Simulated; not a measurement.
# Fe2F4, PBE +U: a self-consistent calculation at fixed positions

Program: an electronic-structure code (development build), plane waves with its own PAW datasets. The cell is a known structure type with other elements put in, at an estimated volume. It was generated, and needn't be a real material.

## Input

Lengths are in Å, energies in eV and positions fractional. Keys for the starting density, mixing and convergence are left out.

```yaml
crystal:
  lattice:
    - [4.84513667, 0.0, 0.0]
    - [0.0, 4.84513667, 0.0]
    - [0.0, 0.0, 3.18495871]
  atoms:
    - { symbol: Fe, position: [0.0, 0.0, 0.0], spin: 4.0 }
    - { symbol: Fe, position: [0.5, 0.5, 0.5], spin: -4.0 }
    - { symbol: F, position: [0.304, 0.304, 0.0] }
    - { symbol: F, position: [0.696, 0.696, 0.0] }
    - { symbol: F, position: [0.804, 0.196, 0.5] }
    - { symbol: F, position: [0.196, 0.804, 0.5] }
kpoints:
  mp_grid: { grid: [4, 4, 6], shift: [0.0, 0.0, 0.5] }
magnetization:
  spin_polarized: true
scf:
  occupations: { method: fermi_dirac }
hamiltonian:
  pseudopotentials: { kind: paw }
  xc: pbe
  hubbard:
    projectors: all-electron-ortho-atomic
    sites: [{ species: Fe, l: d, u_eff: 6.25 }]
basis:
  ecutwfc: 420
```

## Result

- Free energy: -12193.1444 eV per cell, -2032.1907 eV per atom (its zero depends on the PAW datasets)
- Energy extrapolated to zero smearing: -12193.1444 eV per cell
- Valence electrons: 60
- k-points at the start of the run: 21
- Spin: collinear
- Total spin moment of the cell: about 0.0 μB

Electrons near each atom are the smooth valence density's integral over a sphere (radii in Å: Fe 1.40, F 0.96). The spheres may overlap, only waves up to 11 Å⁻¹ are summed, and the values aren't ionic charges. The spin moments are the program's own, from other spheres that don't overlap.

| Atom | Electrons | Spin moment, μB |
|---|---|---|
| Fe 1 | 15.28 | 3.50 |
| Fe 2 | 15.28 | -3.50 |
| F 3 | 6.75 | -0.01 |
| F 4 | 6.75 | -0.01 |
| F 5 | 6.75 | 0.01 |
| F 6 | 6.75 | 0.01 |

Long-wave Fourier components of the smooth valence density, as its integral over the cell times exp(-iG·r), in electrons:

| h k l | d, Å | Re | Im |
|---|---|---|---|
| 1 1 0 | 3.426 | 26.6 | 0.00 |
| 1 -1 0 | 3.426 | 26.6 | 0.00 |
| 0 1 1 | 2.661 | 14.2 | 0.00 |
| 0 1 -1 | 2.661 | 14.2 | 0.00 |
| 1 0 1 | 2.661 | 14.2 | 0.00 |
| 1 0 -1 | 2.661 | 14.2 | 0.00 |
| 0 2 0 | 2.423 | 5.01 | 0.00 |
| 2 0 0 | 2.423 | 5.01 | 0.00 |
| 1 1 1 | 2.333 | -16.4 | 0.00 |
| 1 1 -1 | 2.333 | -16.4 | 0.00 |
| 1 -1 1 | 2.333 | 16.4 | 0.00 |
| 1 -1 -1 | 2.333 | 16.4 | 0.00 |
| 1 2 0 | 2.167 | 10.5 | 0.00 |
| 1 -2 0 | 2.167 | -10.5 | 0.00 |

This state isn't known to be the ground state.
